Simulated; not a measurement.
# Ir2O2, PBE: a self-consistent calculation at fixed positions

Program: an electronic-structure code (development build), plane waves with its own PAW datasets. The cell is a known structure type with other elements put in, then strained and with its atoms displaced. It was generated, and needn't be a real material.

## Input

Lengths are in Å, energies in eV and positions fractional. Keys for the starting density, mixing and convergence are left out.

```yaml
crystal:
  lattice:
    - [3.557193, -0.000533, 0.050927]
    - [-0.000533, 3.448213, 0.024411]
    - [0.047468, 0.022753, 3.292014]
  atoms:
    - { symbol: Ir, position: [0.561977, 0.516575, 0.03536] }
    - { symbol: Ir, position: [0.057705, 0.971264, 0.901734] }
    - { symbol: O, position: [0.990665, 0.499845, 0.461077] }
    - { symbol: O, position: [0.457602, 0.073031, 0.50946] }
kpoints:
  mp_grid: { grid: [5, 5, 6], shift: [0.0, 0.0, 0.5] }
magnetization:
  spin_polarized: false
scf:
  occupations: { method: methfessel_paxton, width: 0.0528 }
  lower_state_search: "off"
hamiltonian:
  pseudopotentials: { kind: paw }
  xc: pbe
basis:
  ecutwfc: 420
```

## Result

- Free energy: -24995.9717 eV per cell, -6248.9929 eV per atom (its zero depends on the PAW datasets)
- Energy extrapolated to zero smearing: -24995.9716 eV per cell
- Valence electrons: 46
- k-points at the start of the run: 75
- Spin: not polarised

Electrons near each atom are the smooth valence density's integral over a sphere (radii in Å: Ir 1.40, O 0.95). The spheres may overlap, only waves up to 11 Å⁻¹ are summed, and the values aren't ionic charges.

| Atom | Electrons |
|---|---|
| Ir 1 | 16.30 |
| Ir 2 | 16.45 |
| O 3 | 5.58 |
| O 4 | 5.65 |

Long-wave Fourier components of the smooth valence density, as its integral over the cell times exp(-iG·r), in electrons:

| h k l | d, Å | Re | Im |
|---|---|---|---|
| 1 0 0 | 3.556 | 0.24 | -0.67 |
| 0 1 0 | 3.448 | -0.58 | 1.13 |
| 0 0 1 | 3.291 | 10.3 | 3.02 |
| 1 -1 0 | 2.476 | 7.78 | -8.97 |
| 1 1 0 | 2.475 | 7.35 | -4.70 |
| 1 0 1 | 2.451 | 1.20 | 6.18 |
| 0 1 1 | 2.397 | -1.56 | 10.6 |
| 1 0 -1 | 2.381 | -3.32 | -3.25 |
| 0 1 -1 | 2.364 | -0.49 | -3.48 |
| 1 1 1 | 2.007 | 15.2 | -1.22 |
| 1 -1 1 | 1.988 | 15.7 | 0.34 |
| 1 -1 -1 | 1.969 | 12.6 | -3.99 |
| 1 1 -1 | 1.950 | 14.8 | -6.35 |
| 2 0 0 | 1.778 | 11.1 | -4.71 |

This state isn't known to be the ground state.
